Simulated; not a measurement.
# LiAl2O6Br, a composed functional: a self-consistent calculation at fixed positions

Program: an electronic-structure code (development build), plane waves with its own PAW datasets. The cell is a known structure type with other elements put in, then strained and with its atoms displaced. It was generated, and needn't be a real material.

## Input

Lengths are in Å, energies in eV and positions fractional. Keys for the starting density, mixing and convergence are left out.

```yaml
crystal:
  lattice:
    - [5.000655, 0.075296, -0.021876]
    - [-2.43512, 4.500161, -0.047842]
    - [-0.030698, -0.095244, 7.281354]
  atoms:
    - { symbol: Li, position: [0.013882, 0.03292, 0.988392] }
    - { symbol: Al, position: [0.338646, 0.696611, 0.022943] }
    - { symbol: Al, position: [0.68772, 0.35644, 0.006597] }
    - { symbol: O, position: [0.988217, 0.63659, 0.132966] }
    - { symbol: O, position: [0.377463, 0.354102, 0.157743] }
    - { symbol: O, position: [0.673592, 0.029687, 0.13958] }
    - { symbol: O, position: [0.348254, 0.012407, 0.85348] }
    - { symbol: O, position: [0.628342, 0.669358, 0.848195] }
    - { symbol: O, position: [0.033778, 0.371222, 0.890058] }
    - { symbol: Br, position: [0.983601, 0.033743, 0.501402] }
kpoints:
  mp_grid: { grid: [4, 4, 3], shift: [0.0, 0.0, 0.5] }
magnetization:
  spin_polarized: false
scf:
  occupations: { method: fermi_dirac }
  lower_state_search: "off"
hamiltonian:
  pseudopotentials: { kind: paw }
  xc: { exchange: r2scan, correlation: pbe }
basis:
  ecutwfc: 500
```

## Result

- Free energy: -7482.7244 eV per cell, -748.2724 eV per atom (its zero depends on the PAW datasets)
- Energy extrapolated to zero smearing: -7482.4769 eV per cell
- Valence electrons: 52
- k-points at the start of the run: 26
- Spin: not polarised

Electrons near each atom are the smooth valence density's integral over a sphere (radii in Å: Li 1.40, Al 1.40, O 0.95, Br 1.40). The spheres may overlap, only waves up to 11 Å⁻¹ are summed, and the values aren't ionic charges.

| Atom | Electrons |
|---|---|
| Li 1 | 3.72 |
| Al 2 | 3.34 |
| Al 3 | 3.61 |
| O 4 | 5.67 |
| O 5 | 5.50 |
| O 6 | 5.57 |
| O 7 | 5.47 |
| O 8 | 5.46 |
| O 9 | 5.59 |
| Br 10 | 5.60 |

Long-wave Fourier components of the smooth valence density, as its integral over the cell times exp(-iG·r), in electrons:

| h k l | d, Å | Re | Im |
|---|---|---|---|
| 0 0 1 | 7.279 | 22.8 | -0.72 |
| 0 1 0 | 4.535 | 3.01 | -2.03 |
| 1 0 0 | 4.433 | 3.13 | 0.16 |
| 1 -1 0 | 4.325 | 3.47 | 1.94 |
| 0 1 -1 | 3.895 | -2.36 | -1.46 |
| 1 0 -1 | 3.820 | -4.30 | 0.19 |
| 0 1 1 | 3.805 | -6.40 | 1.02 |
| 1 0 1 | 3.753 | -0.79 | -1.20 |
| 1 -1 1 | 3.727 | -5.40 | 0.80 |
| 1 -1 -1 | 3.709 | -3.57 | -1.11 |
| 0 0 2 | 3.640 | 2.00 | -0.18 |
| 0 1 -2 | 2.875 | 4.23 | -1.99 |
| 1 0 -2 | 2.841 | 4.84 | 0.60 |
| 0 1 2 | 2.803 | 2.63 | -0.82 |

This state isn't known to be the ground state.
